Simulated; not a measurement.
# Cd2Ni2Mg3, r2SCAN: a self-consistent calculation at fixed positions

Program: an electronic-structure code (development build), plane waves with its own PAW datasets. The cell is a known structure type with other elements put in, at an estimated volume. It was generated, and needn't be a real material.

## Input

Lengths are in Å, energies in eV and positions fractional. Keys for the starting density, mixing and convergence are left out.

```yaml
crystal:
  lattice:
    - [3.930998, 0.0, 0.0]
    - [1.965499, -10.474131, 0.0]
    - [0.0, 0.0, -3.614348]
  atoms:
    - { symbol: Cd, position: [0.17641, 0.64718, 0.0] }
    - { symbol: Cd, position: [0.82359, 0.35282, 0.0] }
    - { symbol: Ni, position: [0.28698, 0.42604, 0.5] }
    - { symbol: Ni, position: [0.71302, 0.57396, 0.5] }
    - { symbol: Mg, position: [0.4198, 0.1604, 0.5] }
    - { symbol: Mg, position: [0.5802, 0.8396, 0.5] }
    - { symbol: Mg, position: [0.0, 0.0, 0.0] }
kpoints:
  mp_grid: { grid: [5, 2, 5], shift: [0.5, 0.0, 0.0] }
magnetization:
  spin_polarized: false
scf:
  occupations: { method: fermi_dirac }
  lower_state_search: "off"
hamiltonian:
  pseudopotentials: { kind: paw }
  xc: r2scan
basis:
  ecutwfc: 500
```

## Result

- Free energy: -34005.0365 eV per cell, -4857.8624 eV per atom (its zero depends on the PAW datasets)
- Energy extrapolated to zero smearing: -34004.9631 eV per cell
- Valence electrons: 106
- k-points at the start of the run: 18
- Spin: not polarised

Electrons near each atom are the smooth valence density's integral over a sphere (radii in Å: Cd 1.40, Ni 1.38, Mg 1.40). The spheres may overlap, only waves up to 11 Å⁻¹ are summed, and the values aren't ionic charges.

| Atom | Electrons |
|---|---|
| Cd 1 | 18.70 |
| Cd 2 | 18.70 |
| Ni 3 | 17.46 |
| Ni 4 | 17.46 |
| Mg 5 | 8.77 |
| Mg 6 | 8.77 |
| Mg 7 | 8.80 |

Long-wave Fourier components of the smooth valence density, as its integral over the cell times exp(-iG·r), in electrons:

| h k l | d, Å | Re | Im |
|---|---|---|---|
| 0 1 0 | 10.474 | -34.8 | 0.00 |
| 0 2 0 | 5.237 | 11.2 | 0.00 |
| 1 0 0 | 3.864 | 0.99 | 0.00 |
| 1 1 0 | 3.864 | 0.99 | 0.00 |
| 0 0 1 | 3.614 | -7.12 | 0.00 |
| 0 3 0 | 3.491 | 15.2 | 0.00 |
| 1 2 0 | 3.425 | -3.53 | 0.00 |
| 1 -1 0 | 3.425 | -3.53 | 0.00 |
| 0 1 1 | 3.417 | 7.78 | 0.00 |
| 0 1 -1 | 3.417 | 7.78 | 0.00 |
| 0 2 1 | 2.975 | -10.5 | 0.00 |
| 0 2 -1 | 2.975 | -10.5 | 0.00 |
| 1 3 0 | 2.867 | 12.9 | 0.00 |
| 1 -2 0 | 2.867 | 12.9 | 0.00 |

This state isn't known to be the ground state.
